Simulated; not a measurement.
# Ge6Gd10, a composed functional: a self-consistent calculation at fixed positions

Program: an electronic-structure code (development build), plane waves with its own PAW datasets. The cell is a slab in vacuum. It was generated, and needn't be a real material.

## Input

Lengths are in Å, energies in eV and positions fractional. Keys for the starting density, mixing and convergence are left out.

```yaml
crystal:
  lattice:
    - [8.828743, 0.0, 0.0]
    - [4.482101, -7.632009, 0.0]
    - [0.0, 0.0, 22.76253295]
  atoms:
    - { symbol: Ge, position: [0.37513, 0.582604, 0.62657934] }
    - { symbol: Ge, position: [0.979263, 0.658141, 0.44371189] }
    - { symbol: Ge, position: [0.574243, 0.087408, 0.59090801] }
    - { symbol: Ge, position: [0.611341, 0.421146, 0.47622721] }
    - { symbol: Ge, position: [0.003656, 0.34589, 0.60531543] }
    - { symbol: Ge, position: [0.457322, 0.999176, 0.4519615] }
    - { symbol: Gd, position: [0.320352, 0.327325, 0.52565669] }
    - { symbol: Gd, position: [0.669726, 0.658402, 0.38654914] }
    - { symbol: Gd, position: [0.692424, 0.668433, 0.53973351] }
    - { symbol: Gd, position: [0.345908, 0.334563, 0.37342066] }
    - { symbol: Gd, position: [0.746376, 0.216894, 0.61671168] }
    - { symbol: Gd, position: [0.014931, 0.245323, 0.47087288] }
    - { symbol: Gd, position: [0.261058, 0.022588, 0.6114758] }
    - { symbol: Gd, position: [0.277202, 0.72852, 0.44422227] }
    - { symbol: Gd, position: [0.046987, 0.769234, 0.60252154] }
    - { symbol: Gd, position: [0.730155, 0.031749, 0.43473207] }
kpoints:
  mp_grid: { grid: [3, 3, 1], shift: [0.0, 0.0, 0.0] }
magnetization:
  spin_polarized: false
scf:
  occupations: { method: gaussian, width: 0.1355 }
  lower_state_search: "off"
hamiltonian:
  pseudopotentials: { kind: paw }
  xc: { exchange: { pbe: 0.22, b88: 0.78 }, correlation: pbesol }
efield:
  axis: 3
  dipole_correction: true
basis:
  ecutwfc: 420
```

## Result

- Free energy: -119457.0042 eV per cell, -7466.0628 eV per atom (its zero depends on the PAW datasets)
- Energy extrapolated to zero smearing: -119456.5162 eV per cell
- Valence electrons: 264
- k-points at the start of the run: 5
- Spin: not polarised

Electrons near each atom are the smooth valence density's integral over a sphere (radii in Å: Ge 1.40, Gd 1.40). The spheres may overlap, only waves up to 11 Å⁻¹ are summed, and the values aren't ionic charges.

| Atom | Electrons |
|---|---|
| Ge 1 | 12.80 |
| Ge 2 | 12.88 |
| Ge 3 | 13.14 |
| Ge 4 | 12.90 |
| Ge 5 | 12.94 |
| Ge 6 | 12.99 |
| Gd 7 | 15.91 |
| Gd 8 | 15.85 |
| Gd 9 | 15.78 |
| Gd 10 | 15.83 |
| Gd 11 | 15.98 |
| Gd 12 | 15.81 |
| Gd 13 | 15.88 |
| Gd 14 | 15.83 |
| Gd 15 | 15.91 |
| Gd 16 | 15.93 |

Long-wave Fourier components of the smooth valence density, as its integral over the cell times exp(-iG·r), in electrons:

| h k l | d, Å | Re | Im |
|---|---|---|---|
| 0 0 1 | 22.762 | -225 | 15.6 |
| 0 0 2 | 11.381 | 127 | -18.9 |
| 1 1 0 | 7.672 | -9.62 | 10.8 |
| 0 1 0 | 7.632 | -10.4 | -12.4 |
| 1 0 0 | 7.613 | -22.0 | -1.77 |
| 0 0 3 | 7.588 | -19.5 | 4.68 |
| 1 1 1 | 7.270 | 15.3 | 9.45 |
| 1 1 -1 | 7.270 | 6.64 | -25.2 |
| 0 1 1 | 7.236 | 18.5 | 19.7 |
| 0 1 -1 | 7.236 | -1.74 | 0.24 |
| 1 0 1 | 7.220 | 23.8 | 11.2 |
| 1 0 -1 | 7.220 | 12.0 | -12.6 |
| 1 1 2 | 6.362 | -19.4 | -20.6 |
| 1 1 -2 | 6.362 | -7.48 | 21.7 |

This state isn't known to be the ground state.
